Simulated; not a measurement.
# Cr2S4, LDA +U with spin-orbit coupling: a self-consistent calculation at fixed positions

Program: an electronic-structure code (development build), plane waves with its own PAW datasets. The cell is a known structure type with other elements put in, then strained and with its atoms displaced. It was generated, and needn't be a real material. It carries a charge of -1 e.

## Input

Lengths are in Å, energies in eV and positions fractional. Keys for the starting density, mixing and convergence are left out.

```yaml
crystal:
  lattice:
    - [3.036652, 0.008565, 0.003674]
    - [-1.510908, 2.660815, -0.020288]
    - [0.014294, -0.082886, 11.572588]
  atoms:
    - { symbol: Cr, position: [0.323873, 0.653506, 0.248886], spin: 3, spin_axis: [0.00124, -0.00716, 0.99997] }
    - { symbol: Cr, position: [0.717154, 0.271834, 0.731944], spin: -3, spin_axis: [0.00124, -0.00716, 0.99997] }
    - { symbol: S, position: [0.329314, 0.592924, 0.605273] }
    - { symbol: S, position: [0.571558, 0.306859, 0.137644] }
    - { symbol: S, position: [0.350103, 0.74221, 0.873874] }
    - { symbol: S, position: [0.688815, 0.334921, 0.368958] }
kpoints:
  mp_grid: { grid: [7, 7, 2], shift: [0.0, 0.5, 0.0] }
magnetization:
  noncollinear: true
  spin_orbit: true
scf:
  occupations: { method: fermi_dirac }
hamiltonian:
  pseudopotentials: { kind: paw_fr }
  xc: lda
  hubbard:
    projectors: all-electron-ortho-atomic
    sites: [{ species: Cr, l: d, u_eff: 1.38 }]
total_charge: -1
basis:
  ecutwfc: 420
```

## Result

- Free energy: -10113.4988 eV per cell, -1685.5831 eV per atom (its zero depends on the PAW datasets)
- Energy extrapolated to zero smearing: -10113.4436 eV per cell
- Valence electrons: 53
- k-points at the start of the run: 98
- Spin: spinor wavefunctions
- Total spin moment of the cell: about (0.0, -0.1, -1.0) μB

Electrons near each atom are the smooth valence density's integral over a sphere (radii in Å: Cr 1.40, S 1.32). The spheres may overlap, only waves up to 11 Å⁻¹ are summed, and the values aren't ionic charges. The spin moments are the program's own, under a smooth weight round each atom that overlaps its neighbours', so an atom can show some of a neighbour's spin and they needn't add up to the total.

| Atom | Electrons | Spin moment (x, y, z), μB |
|---|---|---|
| Cr 1 | 14.73 | -0.01, -0.07, -0.52 |
| Cr 2 | 14.06 | -0.01, -0.09, -0.58 |
| S 3 | 5.55 | 0.00, 0.00, 0.02 |
| S 4 | 5.81 | 0.00, 0.00, 0.00 |
| S 5 | 5.41 | 0.00, 0.01, 0.04 |
| S 6 | 5.64 | 0.00, 0.00, 0.01 |

Eigenvalues of the Hubbard occupation matrices (spin and orbital together):

- Cr 1 3d: 0.44 0.45 0.47 0.50 0.50 0.52 0.55 0.58 0.62 0.79
- Cr 2 3d: 0.35 0.42 0.45 0.48 0.49 0.53 0.57 0.59 0.61 0.80

Long-wave Fourier components of the smooth valence density, as the integral over the cell of the density times exp(-iG·r), in electrons:

| h k l | d, Å | Re | Im |
|---|---|---|---|
| 0 0 1 | 11.572 | -2.10 | -1.03 |
| 0 0 2 | 5.786 | -24.4 | -2.77 |
| 0 0 3 | 3.857 | 1.99 | 2.34 |
| 0 0 4 | 2.893 | 8.15 | 3.47 |
| 0 1 0 | 2.665 | -9.85 | -1.97 |
| 1 0 0 | 2.645 | -10.5 | 0.02 |
| 1 -1 0 | 2.632 | -15.4 | 4.32 |
| 0 1 -1 | 2.605 | -9.02 | -2.45 |
| 0 1 1 | 2.589 | 12.1 | 5.39 |
| 1 0 -1 | 2.581 | 11.1 | -4.04 |
| 1 0 1 | 2.576 | -12.2 | 1.19 |
| 1 -1 1 | 2.572 | 6.23 | -4.52 |
| 1 -1 -1 | 2.561 | -4.93 | 3.46 |
| 0 1 -2 | 2.433 | 8.03 | 0.34 |

This state isn't known to be the ground state.
